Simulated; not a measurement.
# Ca4Si4Mg4, PBE: a self-consistent calculation at fixed positions

Program: an electronic-structure code (development build), plane waves with its own PAW datasets. The cell matches entry 4000953 of the Crystallography Open Database, at 1.044 times its volume per atom.

## Input

Lengths are in Å, energies in eV and positions fractional. Keys for the starting density, mixing and convergence are left out.

```yaml
crystal:
  lattice:
    - [7.547768, 0.0, 0.0]
    - [0.0, 4.473277, 0.0]
    - [0.0, 0.0, 8.410978]
  atoms:
    - { symbol: Ca, position: [0.01955, 0.25, 0.68067] }
    - { symbol: Ca, position: [0.48045, 0.75, 0.18067] }
    - { symbol: Ca, position: [0.51955, 0.25, 0.81933] }
    - { symbol: Ca, position: [0.98045, 0.75, 0.31933] }
    - { symbol: Si, position: [0.27059, 0.25, 0.3856] }
    - { symbol: Si, position: [0.22941, 0.75, 0.8856] }
    - { symbol: Si, position: [0.77059, 0.25, 0.1144] }
    - { symbol: Si, position: [0.72941, 0.75, 0.6144] }
    - { symbol: Mg, position: [0.14414, 0.25, 0.06382] }
    - { symbol: Mg, position: [0.35586, 0.75, 0.56382] }
    - { symbol: Mg, position: [0.64414, 0.25, 0.43618] }
    - { symbol: Mg, position: [0.85586, 0.75, 0.93618] }
kpoints:
  mp_grid: { grid: [3, 4, 2], shift: [0.5, 0.5, 0.5] }
magnetization:
  spin_polarized: false
scf:
  occupations: { method: fermi_dirac }
  lower_state_search: "off"
hamiltonian:
  pseudopotentials: { kind: paw }
  xc: pbe
basis:
  ecutwfc: 420
```

## Result

- Free energy: -17511.2992 eV per cell, -1459.2749 eV per atom (its zero depends on the PAW datasets)
- Energy extrapolated to zero smearing: -17511.2829 eV per cell
- Valence electrons: 96
- k-points at the start of the run: 4
- Spin: not polarised

Electrons near each atom are the smooth valence density's integral over a sphere (radii in Å: Ca 1.40, Si 1.40, Mg 1.40). The spheres may overlap, only waves up to 11 Å⁻¹ are summed, and the values aren't ionic charges.

| Atom | Electrons |
|---|---|
| Ca 1 | 8.42 |
| Ca 2 | 8.42 |
| Ca 3 | 8.42 |
| Ca 4 | 8.42 |
| Si 5 | 3.19 |
| Si 6 | 3.19 |
| Si 7 | 3.19 |
| Si 8 | 3.19 |
| Mg 9 | 8.95 |
| Mg 10 | 8.95 |
| Mg 11 | 8.95 |
| Mg 12 | 8.95 |

Long-wave Fourier components of the smooth valence density, as its integral over the cell times exp(-iG·r), in electrons:

| h k l | d, Å | Re | Im |
|---|---|---|---|
| 1 0 1 | 5.617 | 7.50 | 0.00 |
| 1 0 -1 | 5.617 | 7.50 | 0.00 |
| 0 0 2 | 4.205 | 5.55 | 0.00 |
| 0 1 1 | 3.950 | 6.91 | 0.00 |
| 0 1 -1 | 3.950 | -6.91 | 0.00 |
| 2 0 0 | 3.774 | 10.9 | 0.00 |
| 1 0 2 | 3.674 | -12.6 | 0.00 |
| 1 0 -2 | 3.674 | 12.6 | 0.00 |
| 1 1 1 | 3.499 | -15.7 | 0.00 |
| 1 1 -1 | 3.499 | -15.7 | 0.00 |
| 1 -1 1 | 3.499 | 15.7 | 0.00 |
| 1 -1 -1 | 3.499 | 15.7 | 0.00 |
| 2 0 1 | 3.443 | -4.73 | 0.00 |
| 2 0 -1 | 3.443 | 4.73 | 0.00 |

This state isn't known to be the ground state.
